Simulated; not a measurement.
# Rh4La2, r2SCAN: a self-consistent calculation at fixed positions

Program: an electronic-structure code (development build), plane waves with its own PAW datasets. The cell is a known structure type with other elements put in, at an estimated volume. It was generated, and needn't be a real material.

## Input

Lengths are in Å, energies in eV and positions fractional. Keys for the starting density, mixing and convergence are left out.

```yaml
crystal:
  lattice:
    - [0.0, 3.9007, 3.9007]
    - [3.9007, 0.0, 3.9007]
    - [3.9007, 3.9007, 0.0]
  atoms:
    - { symbol: Rh, position: [0.625, 0.625, 0.625] }
    - { symbol: Rh, position: [0.125, 0.625, 0.625] }
    - { symbol: Rh, position: [0.625, 0.625, 0.125] }
    - { symbol: Rh, position: [0.625, 0.125, 0.625] }
    - { symbol: La, position: [0.0, 0.0, 0.0] }
    - { symbol: La, position: [0.25, 0.25, 0.25] }
kpoints:
  mp_grid: { grid: [4, 4, 4], shift: [0.0, 0.0, 0.0] }
magnetization:
  spin_polarized: false
scf:
  occupations: { method: cold, width: 0.2217 }
  lower_state_search: "off"
hamiltonian:
  pseudopotentials: { kind: paw }
  xc: r2scan
basis:
  ecutwfc: 500
```

## Result

- Free energy: -38194.5324 eV per cell, -6365.7554 eV per atom (its zero depends on the PAW datasets)
- Energy extrapolated to zero smearing: -38194.5479 eV per cell
- Valence electrons: 90
- k-points at the start of the run: 8
- Spin: not polarised

Electrons near each atom are the smooth valence density's integral over a sphere (radii in Å: Rh 1.40, La 1.40). The spheres may overlap, only waves up to 11 Å⁻¹ are summed, and the values aren't ionic charges.

| Atom | Electrons |
|---|---|
| Rh 1 | 16.27 |
| Rh 2 | 16.27 |
| Rh 3 | 16.27 |
| Rh 4 | 16.27 |
| La 5 | 8.28 |
| La 6 | 8.28 |

Long-wave Fourier components of the smooth valence density, as its integral over the cell times exp(-iG·r), in electrons:

| h k l | d, Å | Re | Im |
|---|---|---|---|
| 0 0 1 | 4.504 | -12.8 | 12.8 |
| 0 1 0 | 4.504 | -12.8 | 12.8 |
| 1 0 0 | 4.504 | -12.8 | 12.8 |
| 1 1 1 | 4.504 | -12.8 | -12.8 |
| 0 1 -1 | 2.758 | 6.66 | 0.00 |
| 1 0 -1 | 2.758 | 6.66 | 0.00 |
| 1 1 2 | 2.758 | 6.66 | 0.00 |
| 1 2 1 | 2.758 | 6.66 | 0.00 |
| 1 -1 0 | 2.758 | 6.66 | 0.00 |
| 2 1 1 | 2.758 | 6.66 | 0.00 |
| 0 1 2 | 2.352 | 14.2 | 14.2 |
| 0 2 1 | 2.352 | 14.2 | 14.2 |
| 1 0 2 | 2.352 | 14.2 | 14.2 |
| 1 1 -1 | 2.352 | 14.2 | -14.2 |

This state isn't known to be the ground state.
